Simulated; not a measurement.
# SrCd2Sb2, r2SCAN: a self-consistent calculation at fixed positions

Program: an electronic-structure code (development build), plane waves with its own PAW datasets. The cell is strained, with displaced atoms. It was generated, and needn't be a real material.

## Input

Lengths are in Å, energies in eV and positions fractional. Keys for the starting density, mixing and convergence are left out.

```yaml
crystal:
  lattice:
    - [2.380555, 4.34628, 0.032314]
    - [-2.346186, 4.326437, 0.017348]
    - [0.02486, 0.047627, 8.091897]
  atoms:
    - { symbol: Sr, position: [0.944399, 0.071408, 0.985453] }
    - { symbol: Cd, position: [0.298313, 0.33035, 0.611233] }
    - { symbol: Cd, position: [0.655142, 0.683518, 0.387112] }
    - { symbol: Sb, position: [0.32331, 0.324947, 0.268313] }
    - { symbol: Sb, position: [0.693318, 0.649991, 0.726866] }
kpoints:
  mp_grid: { grid: [4, 4, 3], shift: [0.5, 0.5, 0.0] }
magnetization:
  spin_polarized: false
scf:
  occupations: { method: fermi_dirac }
  lower_state_search: "off"
hamiltonian:
  pseudopotentials: { kind: paw }
  xc: r2scan
basis:
  ecutwfc: 500
```

## Result

- Free energy: -33092.3429 eV per cell, -6618.4686 eV per atom (its zero depends on the PAW datasets)
- Energy extrapolated to zero smearing: -33092.3424 eV per cell
- Valence electrons: 80
- k-points at the start of the run: 24
- Spin: not polarised

Electrons near each atom are the smooth valence density's integral over a sphere (radii in Å: Sr 1.40, Cd 1.40, Sb 1.40). The spheres may overlap, only waves up to 11 Å⁻¹ are summed, and the values aren't ionic charges.

| Atom | Electrons |
|---|---|
| Sr 1 | 7.94 |
| Cd 2 | 18.74 |
| Cd 3 | 18.71 |
| Sb 4 | 13.20 |
| Sb 5 | 13.26 |

Long-wave Fourier components of the smooth valence density, as its integral over the cell times exp(-iG·r), in electrons:

| h k l | d, Å | Re | Im |
|---|---|---|---|
| 0 0 1 | 8.091 | -23.6 | 0.56 |
| 1 1 0 | 4.336 | -26.6 | -3.04 |
| 1 0 0 | 4.164 | -16.8 | 0.63 |
| 0 1 0 | 4.136 | -20.2 | -3.01 |
| 0 0 2 | 4.046 | -10.3 | 0.54 |
| 1 1 1 | 3.840 | 23.3 | 0.58 |
| 1 1 -1 | 3.804 | 19.9 | 1.64 |
| 1 0 1 | 3.719 | 14.6 | 7.31 |
| 1 0 -1 | 3.686 | 17.9 | -0.97 |
| 0 1 1 | 3.683 | 16.9 | -4.59 |
| 0 1 -1 | 3.683 | 16.5 | -1.33 |
| 1 1 2 | 2.975 | 28.7 | 2.81 |
| 1 1 -2 | 2.941 | -5.56 | -3.45 |
| 1 0 2 | 2.918 | -10.4 | -1.94 |

This state isn't known to be the ground state.
